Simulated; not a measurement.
# NbF6Rb2, a composed functional: a self-consistent calculation at fixed positions

Program: an electronic-structure code (development build), plane waves with its own PAW datasets. The cell matches entry 4030277 of the Crystallography Open Database, at 0.987 times its volume per atom.

## Input

Lengths are in Å, energies in eV and positions fractional. Keys for the starting density, mixing and convergence are left out.

```yaml
crystal:
  lattice:
    - [3.022547, 5.235201, 0.0]
    - [-3.022547, 5.235201, 0.0]
    - [0.0, 0.0, 4.780194]
  atoms:
    - { symbol: Nb, position: [0.0, 0.0, 0.0] }
    - { symbol: F, position: [0.156, 0.688, 0.202] }
    - { symbol: F, position: [0.156, 0.156, 0.202] }
    - { symbol: F, position: [0.688, 0.156, 0.202] }
    - { symbol: F, position: [0.844, 0.312, 0.798] }
    - { symbol: F, position: [0.312, 0.844, 0.798] }
    - { symbol: F, position: [0.844, 0.844, 0.798] }
    - { symbol: Rb, position: [0.33333, 0.33334, 0.669] }
    - { symbol: Rb, position: [0.66667, 0.66666, 0.331] }
kpoints:
  mp_grid: { grid: [2, 2, 3], shift: [0, 0, 0] }
magnetization:
  spin_polarized: false
scf:
  occupations: { method: fermi_dirac }
hamiltonian:
  pseudopotentials: { kind: paw }
  xc:
    exchange: pbe
    correlation: pbe
    exx: { coeff: 0.167, omega: 0.223 }
basis:
  ecutwfc: 420
```

## Result

The hybrid ran on the mesh above. Its free energy and density were then corrected to a 4×4×4 mesh, by adding the change that a PBE run showed between the two meshes.

- Free energy: -15950.3194 eV per cell, -1772.2577 eV per atom (its zero depends on the PAW datasets)
- Valence electrons: 73
- k-points at the start of the run: 4
- Spin: not polarised

Electrons near each atom are the smooth valence density's integral over a sphere (radii in Å: Nb 1.40, F 0.96, Rb 1.40). The spheres may overlap, only waves up to 11 Å⁻¹ are summed, and the values aren't ionic charges.

| Atom | Electrons |
|---|---|
| Nb 1 | 12.63 |
| F 2 | 6.80 |
| F 3 | 6.80 |
| F 4 | 6.80 |
| F 5 | 6.80 |
| F 6 | 6.80 |
| F 7 | 6.80 |
| Rb 8 | 7.45 |
| Rb 9 | 7.45 |

Long-wave Fourier components of the smooth valence density, as its integral over the cell times exp(-iG·r), in electrons:

| h k l | d, Å | Re | Im |
|---|---|---|---|
| 0 1 0 | 5.235 | 12.9 | 0.00 |
| 1 0 0 | 5.235 | 12.9 | 0.00 |
| 1 1 0 | 5.235 | 12.9 | 0.00 |
| 0 0 1 | 4.780 | 14.8 | 0.00 |
| 0 1 1 | 3.530 | 11.9 | 0.00 |
| 0 1 -1 | 3.530 | 13.5 | 0.00 |
| 1 0 1 | 3.530 | 11.9 | 0.00 |
| 1 0 -1 | 3.530 | 13.5 | 0.00 |
| 1 1 1 | 3.530 | 13.5 | 0.00 |
| 1 1 -1 | 3.530 | 11.9 | 0.00 |
| 1 2 0 | 3.022 | 4.61 | 0.00 |
| 1 -1 0 | 3.022 | 4.61 | 0.00 |
| 2 1 0 | 3.022 | 4.61 | 0.00 |
| 0 2 0 | 2.618 | -12.6 | 0.00 |

This state isn't known to be the ground state.
